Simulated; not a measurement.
# PbSe2, PBE: a self-consistent calculation at fixed positions

Program: an electronic-structure code (development build), plane waves with its own PAW datasets. The cell is a known structure type with other elements put in, then strained and with its atoms displaced. It was generated, and needn't be a real material.

## Input

Lengths are in Å, energies in eV and positions fractional. Keys for the starting density, mixing and convergence are left out.

```yaml
crystal:
  lattice:
    - [4.099214, -0.000242, 0.057757]
    - [-2.049816, 3.64501, -0.014752]
    - [0.085314, 0.024095, 6.060731]
  atoms:
    - { symbol: Pb, position: [0.993946, 0.975629, 0.979965] }
    - { symbol: Se, position: [0.33128, 0.662546, 0.19421] }
    - { symbol: Se, position: [0.625329, 0.359702, 0.811331] }
kpoints:
  mp_grid: { grid: [5, 5, 3], shift: [0.0, 0.5, 0.5] }
magnetization:
  spin_polarized: false
scf:
  occupations: { method: fermi_dirac }
  lower_state_search: "off"
hamiltonian:
  pseudopotentials: { kind: paw }
  xc: pbe
basis:
  ecutwfc: 420
```

## Result

- Free energy: -22842.8444 eV per cell, -7614.2815 eV per atom (its zero depends on the PAW datasets)
- Energy extrapolated to zero smearing: -22842.8110 eV per cell
- Valence electrons: 46
- k-points at the start of the run: 38
- Spin: not polarised

Electrons near each atom are the smooth valence density's integral over a sphere (radii in Å: Pb 1.40, Se 1.40). The spheres may overlap, only waves up to 11 Å⁻¹ are summed, and the values aren't ionic charges.

| Atom | Electrons |
|---|---|
| Pb 1 | 12.21 |
| Se 2 | 15.01 |
| Se 3 | 15.18 |

Long-wave Fourier components of the smooth valence density, as its integral over the cell times exp(-iG·r), in electrons:

| h k l | d, Å | Re | Im |
|---|---|---|---|
| 0 0 1 | 6.059 | 21.8 | 1.24 |
| 0 1 0 | 3.645 | -5.37 | 2.30 |
| 1 -1 0 | 3.573 | 1.56 | -2.47 |
| 1 0 0 | 3.572 | -5.75 | -1.63 |
| 0 1 1 | 3.134 | 19.8 | 1.03 |
| 1 0 1 | 3.116 | -13.7 | -1.30 |
| 0 1 -1 | 3.112 | -13.9 | 1.37 |
| 1 -1 1 | 3.106 | 24.8 | 3.38 |
| 1 -1 -1 | 3.050 | -14.1 | -6.69 |
| 1 0 -1 | 3.039 | 19.0 | 1.13 |
| 0 0 2 | 3.029 | -8.68 | 2.44 |
| 1 0 2 | 2.343 | 3.62 | 1.42 |
| 0 1 2 | 2.339 | 22.6 | 0.39 |
| 1 -1 2 | 2.334 | 20.8 | 3.40 |

This state isn't known to be the ground state.
